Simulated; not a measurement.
# NbSrF6, a composed functional: a self-consistent calculation at fixed positions

Program: an electronic-structure code (development build), plane waves with its own PAW datasets. The cell is a known structure type with other elements put in, at an estimated volume. It was generated, and needn't be a real material.

## Input

Lengths are in Å, energies in eV and positions fractional. Keys for the starting density, mixing and convergence are left out.

```yaml
crystal:
  lattice:
    - [2.76550432, 4.7899923, 0.0]
    - [-2.76550432, 4.7899923, 0.0]
    - [0.0, -3.19332786, 4.89008088]
  atoms:
    - { symbol: Nb, position: [0.0, 0.0, 0.0] }
    - { symbol: Sr, position: [0.5, 0.5, 0.5] }
    - { symbol: F, position: [0.22, 0.63, 0.775] }
    - { symbol: F, position: [0.925, 0.22, 0.775] }
    - { symbol: F, position: [0.63, 0.925, 0.775] }
    - { symbol: F, position: [0.78, 0.37, 0.225] }
    - { symbol: F, position: [0.075, 0.78, 0.225] }
    - { symbol: F, position: [0.37, 0.075, 0.225] }
kpoints:
  mp_grid: { grid: [4, 4, 4], shift: [0.0, 0.0, 0.5] }
magnetization:
  spin_polarized: false
scf:
  occupations: { method: fermi_dirac }
  lower_state_search: "off"
hamiltonian:
  pseudopotentials: { kind: paw }
  xc:
    exchange: { pbe: { weight: 1.0, kappa: 1.068, mu: 0.2599 } }
    correlation: lda
basis:
  ecutwfc: 420
```

## Result

- Free energy: -13190.2119 eV per cell, -1648.7765 eV per atom (its zero depends on the PAW datasets)
- Energy extrapolated to zero smearing: -13190.0785 eV per cell
- Valence electrons: 65
- k-points at the start of the run: 12
- Spin: not polarised

Electrons near each atom are the smooth valence density's integral over a sphere (radii in Å: Nb 1.40, Sr 1.40, F 0.96). The spheres may overlap, only waves up to 11 Å⁻¹ are summed, and the values aren't ionic charges.

| Atom | Electrons |
|---|---|
| Nb 1 | 11.91 |
| Sr 2 | 8.10 |
| F 3 | 6.78 |
| F 4 | 6.78 |
| F 5 | 6.78 |
| F 6 | 6.78 |
| F 7 | 6.78 |
| F 8 | 6.78 |

Long-wave Fourier components of the smooth valence density, as its integral over the cell times exp(-iG·r), in electrons:

| h k l | d, Å | Re | Im |
|---|---|---|---|
| 0 0 1 | 4.890 | 8.60 | 0.00 |
| 1 0 0 | 4.553 | 7.48 | 0.00 |
| 0 1 0 | 4.553 | 7.48 | 0.00 |
| 1 1 -1 | 4.553 | 7.48 | 0.00 |
| 1 0 -1 | 4.011 | 17.7 | 0.00 |
| 0 1 -1 | 4.011 | 17.7 | 0.00 |
| 1 1 0 | 4.011 | 17.7 | 0.00 |
| 0 1 1 | 2.912 | 9.52 | 0.00 |
| 1 0 1 | 2.912 | 9.52 | 0.00 |
| 1 1 -2 | 2.912 | 9.52 | 0.00 |
| 1 -1 0 | 2.765 | -4.39 | 0.00 |
| 2 1 -1 | 2.765 | -4.39 | 0.00 |
| 1 2 -1 | 2.765 | -4.39 | 0.00 |
| 0 1 -2 | 2.502 | -1.39 | 0.00 |

This state isn't known to be the ground state.
